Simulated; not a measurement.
# Ga4V2, r2SCAN: a self-consistent calculation at fixed positions

Program: an electronic-structure code (development build), plane waves with its own PAW datasets. The cell is a known structure type with other elements put in, at an estimated volume. It was generated, and needn't be a real material.

## Input

Lengths are in Å, energies in eV and positions fractional. Keys for the starting density, mixing and convergence are left out.

```yaml
crystal:
  lattice:
    - [-2.876737, 2.876737, 2.474139]
    - [2.876737, -2.876737, 2.474139]
    - [2.876737, 2.876737, -2.474139]
  atoms:
    - { symbol: Ga, position: [0.65568, 0.15568, 0.81136] }
    - { symbol: Ga, position: [0.15568, 0.34432, 0.5] }
    - { symbol: Ga, position: [0.34432, 0.84432, 0.18864] }
    - { symbol: Ga, position: [0.84432, 0.65568, 0.5] }
    - { symbol: V, position: [0.25, 0.25, 0.0] }
    - { symbol: V, position: [0.75, 0.75, 0.0] }
kpoints:
  mp_grid: { grid: [5, 5, 5], shift: [0.0, 0.0, 0.0] }
magnetization:
  spin_polarized: false
scf:
  occupations: { method: tetrahedron }
  lower_state_search: "off"
hamiltonian:
  pseudopotentials: { kind: paw }
  xc: r2scan
basis:
  ecutwfc: 500
```

## Result

- Free energy: -20993.3307 eV per cell, -3498.8884 eV per atom (its zero depends on the PAW datasets)
- Valence electrons: 78
- k-points at the start of the run: 18
- Spin: not polarised

Electrons near each atom are the smooth valence density's integral over a sphere (radii in Å: Ga 1.40, V 1.40). The spheres may overlap, only waves up to 11 Å⁻¹ are summed, and the values aren't ionic charges.

| Atom | Electrons |
|---|---|
| Ga 1 | 12.48 |
| Ga 2 | 12.48 |
| Ga 3 | 12.48 |
| Ga 4 | 12.48 |
| V 5 | 12.87 |
| V 6 | 12.87 |

Long-wave Fourier components of the smooth valence density, as its integral over the cell times exp(-iG·r), in electrons:

| h k l | d, Å | Re | Im |
|---|---|---|---|
| 0 0 1 | 4.068 | 7.20 | 0.00 |
| 1 -1 0 | 4.068 | 7.20 | 0.00 |
| 1 -1 1 | 2.877 | 2.81 | 0.00 |
| 1 -1 -1 | 2.877 | 2.81 | 0.00 |
| 1 1 -1 | 2.474 | 18.4 | 0.00 |
| 0 1 1 | 2.283 | 23.5 | 0.00 |
| 0 1 -2 | 2.283 | -23.5 | 0.00 |
| 1 0 1 | 2.283 | -23.5 | 0.00 |
| 1 0 -2 | 2.283 | 23.5 | 0.00 |
| 1 -2 0 | 2.283 | -23.5 | 0.00 |
| 1 -2 1 | 2.283 | 23.5 | 0.00 |
| 2 -1 0 | 2.283 | 23.5 | 0.00 |
| 2 -1 -1 | 2.283 | -23.5 | 0.00 |
| 0 2 -1 | 2.114 | -20.9 | 0.00 |

This state isn't known to be the ground state.
